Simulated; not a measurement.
# B2Ag, r2SCAN: a self-consistent calculation at fixed positions

Program: an electronic-structure code (development build), plane waves with its own PAW datasets. The cell matches entry 1509214 of the Crystallography Open Database, at 1.008 times its volume per atom.

## Input

Lengths are in Å, energies in eV and positions fractional. Keys for the starting density, mixing and convergence are left out.

```yaml
crystal:
  lattice:
    - [3.008506, 0.0, 0.0]
    - [-1.504253, 2.605446, 0.0]
    - [0.0, 0.0, 3.249186]
  atoms:
    - { symbol: B, position: [0.3333, 0.6667, 0.5] }
    - { symbol: B, position: [0.6666, 0.3333, 0.5] }
    - { symbol: Ag, position: [0.0, 0.0, 0.0] }
kpoints:
  mp_grid: { grid: [7, 7, 6], shift: [0.0, 0.0, 0.0] }
magnetization:
  spin_polarized: false
scf:
  occupations: { method: tetrahedron }
  lower_state_search: "off"
hamiltonian:
  pseudopotentials: { kind: paw }
  xc: r2scan
basis:
  ecutwfc: 500
```

## Result

- Free energy: -7914.2408 eV per cell, -2638.0803 eV per atom (its zero depends on the PAW datasets)
- Valence electrons: 25
- k-points at the start of the run: 64
- Spin: not polarised

Electrons near each atom are the smooth valence density's integral over a sphere (radii in Å: B 1.15, Ag 1.40). The spheres may overlap, only waves up to 11 Å⁻¹ are summed, and the values aren't ionic charges.

| Atom | Electrons |
|---|---|
| B 1 | 3.47 |
| B 2 | 3.47 |
| Ag 3 | 18.63 |

Long-wave Fourier components of the smooth valence density, as its integral over the cell times exp(-iG·r), in electrons:

| h k l | d, Å | Re | Im |
|---|---|---|---|
| 0 0 1 | 3.249 | 10.0 | 0.00 |
| 0 1 0 | 2.605 | 10.2 | 0.00 |
| 1 0 0 | 2.605 | 10.2 | 0.00 |
| 1 -1 0 | 2.605 | 10.2 | 0.00 |
| 0 1 1 | 2.033 | 9.16 | 0.00 |
| 0 1 -1 | 2.033 | 9.16 | 0.00 |
| 1 0 1 | 2.033 | 9.17 | 0.00 |
| 1 0 -1 | 2.033 | 9.17 | 0.00 |
| 1 -1 1 | 2.033 | 9.17 | 0.00 |
| 1 -1 -1 | 2.033 | 9.17 | 0.00 |
| 0 0 2 | 1.625 | 6.55 | 0.00 |
| 1 1 0 | 1.504 | 5.01 | 0.00 |
| 1 -2 0 | 1.504 | 5.01 | 0.00 |
| 2 -1 0 | 1.504 | 5.01 | 0.00 |

This state isn't known to be the ground state.
